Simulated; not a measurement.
# I4Tl2Ag2, r2SCAN: a self-consistent calculation at fixed positions

Program: an electronic-structure code (development build), plane waves with its own PAW datasets. The cell is strained, with displaced atoms. It was generated, and needn't be a real material.

## Input

Lengths are in Å, energies in eV and positions fractional. Keys for the starting density, mixing and convergence are left out.

```yaml
crystal:
  lattice:
    - [-4.296178, 4.281067, 3.928272]
    - [4.314176, -4.2778, 3.94431]
    - [4.260882, 4.242503, -3.924715]
  atoms:
    - { symbol: I, position: [0.643856, 0.177759, 0.889859] }
    - { symbol: I, position: [0.162427, 0.328106, 0.480358] }
    - { symbol: I, position: [0.343626, 0.858994, 0.203832] }
    - { symbol: I, position: [0.765068, 0.659314, 0.444258] }
    - { symbol: Tl, position: [0.24972, 0.292424, 0.029484] }
    - { symbol: Tl, position: [0.744138, 0.714784, 0.983036] }
    - { symbol: Ag, position: [0.227053, 0.767122, 0.520476] }
    - { symbol: Ag, position: [0.797824, 0.268073, 0.534764] }
kpoints:
  mp_grid: { grid: [3, 3, 3], shift: [0.5, 0.0, 0.5] }
magnetization:
  spin_polarized: false
scf:
  occupations: { method: fermi_dirac }
  lower_state_search: "off"
hamiltonian:
  pseudopotentials: { kind: paw }
  xc: r2scan
basis:
  ecutwfc: 500
```

## Result

- Free energy: -68240.9752 eV per cell, -8530.1219 eV per atom (its zero depends on the PAW datasets)
- Energy extrapolated to zero smearing: -68240.9751 eV per cell
- Valence electrons: 132
- k-points at the start of the run: 14
- Spin: not polarised

Electrons near each atom are the smooth valence density's integral over a sphere (radii in Å: I 1.40, Tl 1.40, Ag 1.40). The spheres may overlap, only waves up to 11 Å⁻¹ are summed, and the values aren't ionic charges.

| Atom | Electrons |
|---|---|
| I 1 | 15.08 |
| I 2 | 15.11 |
| I 3 | 15.10 |
| I 4 | 15.09 |
| Tl 5 | 11.13 |
| Tl 6 | 11.12 |
| Ag 7 | 17.94 |
| Ag 8 | 17.91 |

Long-wave Fourier components of the smooth valence density, as its integral over the cell times exp(-iG·r), in electrons:

| h k l | d, Å | Re | Im |
|---|---|---|---|
| 1 -1 0 | 6.070 | -22.2 | -1.10 |
| 0 0 1 | 6.020 | -25.0 | -6.56 |
| 0 1 0 | 5.812 | -4.29 | -2.26 |
| 1 0 -1 | 5.786 | -5.84 | 3.06 |
| 1 0 0 | 5.786 | -1.09 | 0.83 |
| 0 1 -1 | 5.781 | -3.54 | -4.59 |
| 1 -1 -1 | 4.287 | 18.0 | 1.51 |
| 1 -1 1 | 4.262 | 17.3 | -10.1 |
| 1 1 -1 | 3.936 | 1.76 | 5.82 |
| 1 -2 0 | 3.458 | -45.6 | -7.54 |
| 2 -1 -1 | 3.448 | -11.2 | -5.09 |
| 1 -2 1 | 3.445 | 32.4 | 7.54 |
| 2 -1 0 | 3.442 | 24.5 | 12.0 |
| 0 1 1 | 3.441 | 29.0 | -5.30 |

This state isn't known to be the ground state.
